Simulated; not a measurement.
# Cl6Br2, PBEsol: a self-consistent calculation at fixed positions

Program: an electronic-structure code (development build), plane waves with its own PAW datasets. The cell is a known structure type with other elements put in, at an estimated volume. It was generated, and needn't be a real material.

## Input

Lengths are in Å, energies in eV and positions fractional. Keys for the starting density, mixing and convergence are left out.

```yaml
crystal:
  lattice:
    - [3.142498, 5.439955, 0.0]
    - [3.142498, -5.439955, 0.0]
    - [2.094721, 0.0, -6.015206]
  atoms:
    - { symbol: Cl, position: [0.226, 0.226, 0.781] }
    - { symbol: Cl, position: [0.774, 0.774, 0.219] }
    - { symbol: Cl, position: [0.425, 0.075, 0.219] }
    - { symbol: Cl, position: [0.925, 0.575, 0.781] }
    - { symbol: Cl, position: [0.575, 0.925, 0.781] }
    - { symbol: Cl, position: [0.075, 0.425, 0.219] }
    - { symbol: Br, position: [0.167, 0.833, 0.0] }
    - { symbol: Br, position: [0.833, 0.167, 0.0] }
kpoints:
  mp_grid: { grid: [4, 4, 3], shift: [0.5, 0.5, 0.5] }
magnetization:
  spin_polarized: false
scf:
  occupations: { method: fermi_dirac }
  lower_state_search: "off"
hamiltonian:
  pseudopotentials: { kind: paw }
  xc: pbesol
basis:
  ecutwfc: 420
```

## Result

- Free energy: -11832.9382 eV per cell, -1479.1173 eV per atom (its zero depends on the PAW datasets)
- Energy extrapolated to zero smearing: -11832.8313 eV per cell
- Valence electrons: 56
- k-points at the start of the run: 16
- Spin: not polarised

Electrons near each atom are the smooth valence density's integral over a sphere (radii in Å: Cl 1.28, Br 1.40). The spheres may overlap, only waves up to 11 Å⁻¹ are summed, and the values aren't ionic charges.

| Atom | Electrons |
|---|---|
| Cl 1 | 6.14 |
| Cl 2 | 6.14 |
| Cl 3 | 6.15 |
| Cl 4 | 6.15 |
| Cl 5 | 6.15 |
| Cl 6 | 6.15 |
| Br 7 | 6.12 |
| Br 8 | 6.12 |

Long-wave Fourier components of the smooth valence density, as its integral over the cell times exp(-iG·r), in electrons:

| h k l | d, Å | Re | Im |
|---|---|---|---|
| 0 0 1 | 6.015 | 17.5 | 0.00 |
| 1 -1 0 | 5.440 | -7.02 | 0.00 |
| 0 1 0 | 5.210 | 6.53 | 0.00 |
| 1 0 0 | 5.210 | 6.53 | 0.00 |
| 0 1 1 | 4.660 | 5.62 | 0.00 |
| 1 0 1 | 4.660 | 5.62 | 0.00 |
| 1 -1 1 | 4.035 | -4.27 | 0.00 |
| 1 -1 -1 | 4.035 | -4.27 | 0.00 |
| 0 1 -1 | 3.473 | 2.83 | 0.00 |
| 1 0 -1 | 3.473 | 2.83 | 0.00 |
| 1 1 1 | 3.096 | 3.56 | 0.00 |
| 1 -2 0 | 3.095 | -4.49 | 0.00 |
| 2 -1 0 | 3.095 | -4.49 | 0.00 |
| 0 1 2 | 3.008 | 1.84 | 0.00 |

This state isn't known to be the ground state.
